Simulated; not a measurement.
# Ce3Ag, r2SCAN: a self-consistent calculation at fixed positions

Program: an electronic-structure code (development build), plane waves with its own PAW datasets. The cell is a known structure type with other elements put in, then strained and with its atoms displaced. It was generated, and needn't be a real material.

## Input

Lengths are in Å, energies in eV and positions fractional. Keys for the starting density, mixing and convergence are left out.

```yaml
crystal:
  lattice:
    - [4.711121, 0.074356, -0.022916]
    - [0.074356, 4.796861, 0.01307]
    - [-0.022916, 0.01307, 4.905888]
  atoms:
    - { symbol: Ce, position: [0.009378, 0.525527, 0.497115] }
    - { symbol: Ce, position: [0.487561, 0.009142, 0.480428] }
    - { symbol: Ce, position: [0.523806, 0.464796, 0.970703] }
    - { symbol: Ag, position: [0.011591, 0.994143, 0.965647] }
kpoints:
  mp_grid: { grid: [4, 4, 4], shift: [0.0, 0.0, 0.5] }
magnetization:
  spin_polarized: false
scf:
  occupations: { method: fermi_dirac }
  lower_state_search: standard
hamiltonian:
  pseudopotentials: { kind: paw }
  xc: r2scan
basis:
  ecutwfc: 500
```

## Result

- Free energy: -27372.5892 eV per cell, -6843.1473 eV per atom (its zero depends on the PAW datasets)
- Energy extrapolated to zero smearing: -27372.3457 eV per cell
- Valence electrons: 55
- k-points at the start of the run: 32
- Spin: not polarised

Electrons near each atom are the smooth valence density's integral over a sphere (radii in Å: Ce 1.40, Ag 1.40). The spheres may overlap, only waves up to 11 Å⁻¹ are summed, and the values aren't ionic charges.

| Atom | Electrons |
|---|---|
| Ce 1 | 9.45 |
| Ce 2 | 9.44 |
| Ce 3 | 9.43 |
| Ag 4 | 18.11 |

Long-wave Fourier components of the smooth valence density, as its integral over the cell times exp(-iG·r), in electrons:

| h k l | d, Å | Re | Im |
|---|---|---|---|
| 0 0 1 | 4.906 | 7.59 | 3.84 |
| 0 1 0 | 4.795 | 8.36 | -0.35 |
| 1 0 0 | 4.709 | 8.16 | -1.08 |
| 0 1 1 | 3.439 | 8.30 | 0.12 |
| 0 1 -1 | 3.420 | 8.13 | -2.64 |
| 1 0 -1 | 3.414 | 8.08 | -1.94 |
| 1 1 0 | 3.414 | 8.43 | 0.99 |
| 1 0 1 | 3.381 | 8.10 | 3.07 |
| 1 -1 0 | 3.308 | 7.98 | -4.63 |
| 1 1 -1 | 2.806 | 23.3 | -4.78 |
| 1 1 1 | 2.798 | 23.3 | 2.91 |
| 1 -1 -1 | 2.757 | 22.1 | -5.43 |
| 1 -1 1 | 2.729 | 22.7 | 1.96 |
| 0 0 2 | 2.453 | 18.1 | 6.26 |

This state isn't known to be the ground state.
